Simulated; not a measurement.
# K2Zn2H2, Hartree-Fock: a self-consistent calculation at fixed positions

Program: an electronic-structure code (development build), plane waves with its own PAW datasets. The cell is a known structure type with other elements put in, at an estimated volume. It was generated, and needn't be a real material.

## Input

Lengths are in Å, energies in eV and positions fractional. Keys for the starting density, mixing and convergence are left out.

```yaml
crystal:
  lattice:
    - [3.928551, 0.0, 0.0]
    - [-1.964275, 3.402227, 0.0]
    - [0.0, 0.0, 9.504679]
  atoms:
    - { symbol: K, position: [0.0, 0.0, 0.0] }
    - { symbol: K, position: [0.0, 0.0, 0.5] }
    - { symbol: Zn, position: [0.3333, 0.6667, 0.75] }
    - { symbol: Zn, position: [0.6666, 0.3333, 0.25] }
    - { symbol: H, position: [0.3333, 0.6667, 0.25] }
    - { symbol: H, position: [0.6666, 0.3333, 0.75] }
kpoints:
  mp_grid: { grid: [4, 4, 1], shift: [0, 0, 0] }
magnetization:
  spin_polarized: false
scf:
  occupations: { method: fermi_dirac }
hamiltonian:
  pseudopotentials: { kind: paw }
  xc: hf
basis:
  ecutwfc: 420
```

## Result

The hybrid ran on the mesh above. Its free energy and density were then corrected to a 5×5×2 mesh, by adding the change that a PBE run showed between the two meshes.

- Free energy: -9630.9531 eV per cell, -1605.1589 eV per atom (its zero depends on the PAW datasets)
- Valence electrons: 44
- k-points at the start of the run: 7
- Spin: not polarised

Electrons near each atom are the smooth valence density's integral over a sphere (radii in Å: K 1.40, Zn 1.40, H 0.66). The spheres may overlap, only waves up to 11 Å⁻¹ are summed, and the values aren't ionic charges.

| Atom | Electrons |
|---|---|
| K 1 | 7.86 |
| K 2 | 7.86 |
| Zn 3 | 10.96 |
| Zn 4 | 10.96 |
| H 5 | 0.56 |
| H 6 | 0.56 |

Long-wave Fourier components of the smooth valence density, as its integral over the cell times exp(-iG·r), in electrons:

| h k l | d, Å | Re | Im |
|---|---|---|---|
| 0 0 2 | 4.752 | -8.71 | 0.00 |
| 0 1 0 | 3.402 | 1.20 | 0.00 |
| 1 -1 0 | 3.402 | 1.16 | 0.00 |
| 1 0 0 | 3.402 | 1.16 | 0.00 |
| 0 1 1 | 3.203 | -13.9 | 0.00 |
| 0 1 -1 | 3.203 | 13.9 | 0.00 |
| 1 0 1 | 3.203 | 13.9 | 0.00 |
| 1 0 -1 | 3.203 | -13.9 | 0.00 |
| 1 -1 1 | 3.203 | -13.9 | 0.00 |
| 1 -1 -1 | 3.203 | 13.9 | 0.00 |
| 0 1 2 | 2.766 | 18.1 | 0.00 |
| 0 1 -2 | 2.766 | 18.1 | 0.00 |
| 1 0 2 | 2.766 | 18.2 | 0.00 |
| 1 0 -2 | 2.766 | 18.2 | 0.00 |

This state isn't known to be the ground state.
